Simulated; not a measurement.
# TlSe2Os2, r2SCAN: a self-consistent calculation at fixed positions

Program: an electronic-structure code (development build), plane waves with its own PAW datasets. The cell is a known structure type with other elements put in, then strained and with its atoms displaced. It was generated, and needn't be a real material.

## Input

Lengths are in Å, energies in eV and positions fractional. Keys for the starting density, mixing and convergence are left out.

```yaml
crystal:
  lattice:
    - [0.224676, 3.996024, -0.084704]
    - [3.910653, 0.224676, -0.021194]
    - [2.104838, 2.258917, -6.781677]
  atoms:
    - { symbol: Tl, position: [0.021585, 0.049553, 0.994177] }
    - { symbol: Se, position: [0.409665, 0.410865, 0.262958] }
    - { symbol: Se, position: [0.696589, 0.619048, 0.699125] }
    - { symbol: Os, position: [0.739254, 0.202324, 0.4816] }
    - { symbol: Os, position: [0.308006, 0.787159, 0.482361] }
kpoints:
  mp_grid: { grid: [5, 5, 3], shift: [0.5, 0.5, 0.5] }
magnetization:
  spin_polarized: false
scf:
  occupations: { method: fermi_dirac }
  lower_state_search: "off"
hamiltonian:
  pseudopotentials: { kind: paw }
  xc: r2scan
basis:
  ecutwfc: 500
```

## Result

- Free energy: -45208.1817 eV per cell, -9041.6363 eV per atom (its zero depends on the PAW datasets)
- Energy extrapolated to zero smearing: -45208.1308 eV per cell
- Valence electrons: 77
- k-points at the start of the run: 38
- Spin: not polarised

Electrons near each atom are the smooth valence density's integral over a sphere (radii in Å: Tl 1.40, Se 1.40, Os 1.40). The spheres may overlap, only waves up to 11 Å⁻¹ are summed, and the values aren't ionic charges.

| Atom | Electrons |
|---|---|
| Tl 1 | 11.19 |
| Se 2 | 15.47 |
| Se 3 | 15.44 |
| Os 4 | 15.23 |
| Os 5 | 15.20 |

Long-wave Fourier components of the smooth valence density, as its integral over the cell times exp(-iG·r), in electrons:

| h k l | d, Å | Re | Im |
|---|---|---|---|
| 0 0 1 | 6.724 | -22.8 | -3.48 |
| 1 0 1 | 3.856 | -2.16 | 2.36 |
| 1 0 0 | 3.768 | -10.7 | 4.54 |
| 0 1 1 | 3.746 | -8.46 | -3.41 |
| 0 1 0 | 3.731 | -5.48 | -0.58 |
| 0 0 2 | 3.362 | 6.61 | 0.07 |
| 1 0 2 | 3.038 | 22.0 | -2.56 |
| 1 1 1 | 2.952 | 10.4 | -9.13 |
| 0 1 2 | 2.949 | 31.7 | 2.65 |
| 0 1 -1 | 2.928 | 17.3 | -5.29 |
| 1 0 -1 | 2.913 | 27.3 | -10.4 |
| 1 1 2 | 2.741 | 12.3 | 0.96 |
| 1 1 0 | 2.667 | 19.9 | -4.35 |
| 1 -1 0 | 2.636 | 9.18 | -0.72 |

This state isn't known to be the ground state.
